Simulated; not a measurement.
# Cu10S14Sn4Pd, BLYP: a self-consistent calculation at fixed positions

Program: an electronic-structure code (development build), plane waves with its own PAW datasets. The cell is a crystal's, with a point defect. It was generated, and needn't be a real material.

## Input

Lengths are in Å, energies in eV and positions fractional. Keys for the starting density, mixing and convergence are left out.

```yaml
crystal:
  lattice:
    - [5.881077, 7.970118, -0.260415]
    - [5.959148, -2.71483, -0.152606]
    - [1.436373, 0.075449, -8.774543]
  atoms:
    - { symbol: Cu, position: [0.129825, 0.919032, 0.483919] }
    - { symbol: Cu, position: [0.613534, 0.331779, 0.519745] }
    - { symbol: Cu, position: [0.183391, 0.081336, 0.098268] }
    - { symbol: Cu, position: [0.692258, 0.596843, 0.089679] }
    - { symbol: Cu, position: [0.045592, 0.67664, 0.923186] }
    - { symbol: Cu, position: [0.548154, 0.151045, 0.914622] }
    - { symbol: Cu, position: [0.488228, 0.939817, 0.35717] }
    - { symbol: Cu, position: [0.004691, 0.461471, 0.36488] }
    - { symbol: Cu, position: [0.291387, 0.27238, 0.6492] }
    - { symbol: Cu, position: [0.760231, 0.810421, 0.652534] }
    - { symbol: S, position: [0.180669, 0.513422, 0.430869] }
    - { symbol: S, position: [0.675248, 0.04083, 0.447078] }
    - { symbol: S, position: [0.33, 0.95566, 0.551743] }
    - { symbol: S, position: [0.810963, 0.488422, 0.551525] }
    - { symbol: S, position: [0.24428, 0.787281, 0.009018] }
    - { symbol: S, position: [0.734566, 0.277119, 0.032251] }
    - { symbol: S, position: [0.056838, 0.053667, 0.299086] }
    - { symbol: S, position: [0.555714, 0.610938, 0.300837] }
    - { symbol: S, position: [0.476977, 0.377517, 0.716191] }
    - { symbol: S, position: [0.989791, 0.850659, 0.711973] }
    - { symbol: S, position: [0.413695, 0.157528, 0.140589] }
    - { symbol: S, position: [0.918961, 0.686538, 0.141406] }
    - { symbol: S, position: [0.125631, 0.317835, 0.862216] }
    - { symbol: S, position: [0.633139, 0.808183, 0.850487] }
    - { symbol: Sn, position: [0.351621, 0.492244, 0.225604] }
    - { symbol: Sn, position: [0.86146, 0.000585, 0.222091] }
    - { symbol: Sn, position: [0.440111, 0.688313, 0.786283] }
    - { symbol: Sn, position: [0.92421, 0.234504, 0.774437] }
    - { symbol: Pd, position: [0.757586, 0.485808, 0.81468] }
kpoints:
  mp_grid: { grid: [2, 3, 2], shift: [0.5, 0.0, 0.0] }
magnetization:
  spin_polarized: false
scf:
  occupations: { method: fermi_dirac }
  lower_state_search: "off"
hamiltonian:
  pseudopotentials: { kind: paw }
  xc: blyp
basis:
  ecutwfc: 420
```

## Result

- Free energy: -110184.9760 eV per cell, -3799.4819 eV per atom (its zero depends on the PAW datasets)
- Energy extrapolated to zero smearing: -110184.8096 eV per cell
- Valence electrons: 348
- k-points at the start of the run: 6
- Spin: not polarised

Electrons near each atom are the smooth valence density's integral over a sphere (radii in Å: Cu 1.40, S 1.32, Sn 1.40, Pd 1.40). The spheres may overlap, only waves up to 11 Å⁻¹ are summed, and the values aren't ionic charges.

| Atom | Electrons |
|---|---|
| Cu 1 | 19.17 |
| Cu 2 | 19.04 |
| Cu 3 | 18.97 |
| Cu 4 | 18.85 |
| Cu 5 | 18.89 |
| Cu 6 | 18.71 |
| Cu 7 | 18.89 |
| Cu 8 | 18.79 |
| Cu 9 | 18.61 |
| Cu 10 | 19.12 |
| S 11 | 5.63 |
| S 12 | 5.57 |
| S 13 | 5.47 |
| S 14 | 5.51 |
| S 15 | 5.40 |
| S 16 | 5.66 |
| S 17 | 6.14 |
| S 18 | 5.48 |
| S 19 | 5.85 |
| S 20 | 5.46 |
| S 21 | 5.48 |
| S 22 | 5.61 |
| S 23 | 5.40 |
| S 24 | 5.85 |
| Sn 25 | 12.38 |
| Sn 26 | 12.58 |
| Sn 27 | 12.47 |
| Sn 28 | 12.72 |
| Pd 29 | 18.26 |

Long-wave Fourier components of the smooth valence density, as its integral over the cell times exp(-iG·r), in electrons:

| h k l | d, Å | Re | Im |
|---|---|---|---|
| 1 0 0 | 9.647 | -3.61 | 15.5 |
| 0 0 1 | 8.726 | -5.00 | 13.4 |
| 1 0 1 | 6.811 | -18.2 | 2.04 |
| 0 1 0 | 6.341 | -5.19 | -2.85 |
| 1 0 -1 | 6.178 | 25.9 | 16.1 |
| 1 1 0 | 5.832 | -18.2 | -11.5 |
| 0 1 1 | 5.522 | -4.81 | -9.15 |
| 1 1 1 | 5.345 | -8.67 | -9.41 |
| 1 -1 0 | 4.890 | 11.8 | -47.3 |
| 2 0 0 | 4.824 | 1.50 | -31.6 |
| 0 1 -1 | 4.811 | -18.4 | 25.4 |
| 1 1 -1 | 4.469 | 9.86 | -3.88 |
| 2 0 1 | 4.408 | -10.6 | -22.2 |
| 1 -1 -1 | 4.382 | -10.9 | -18.1 |

This state isn't known to be the ground state.
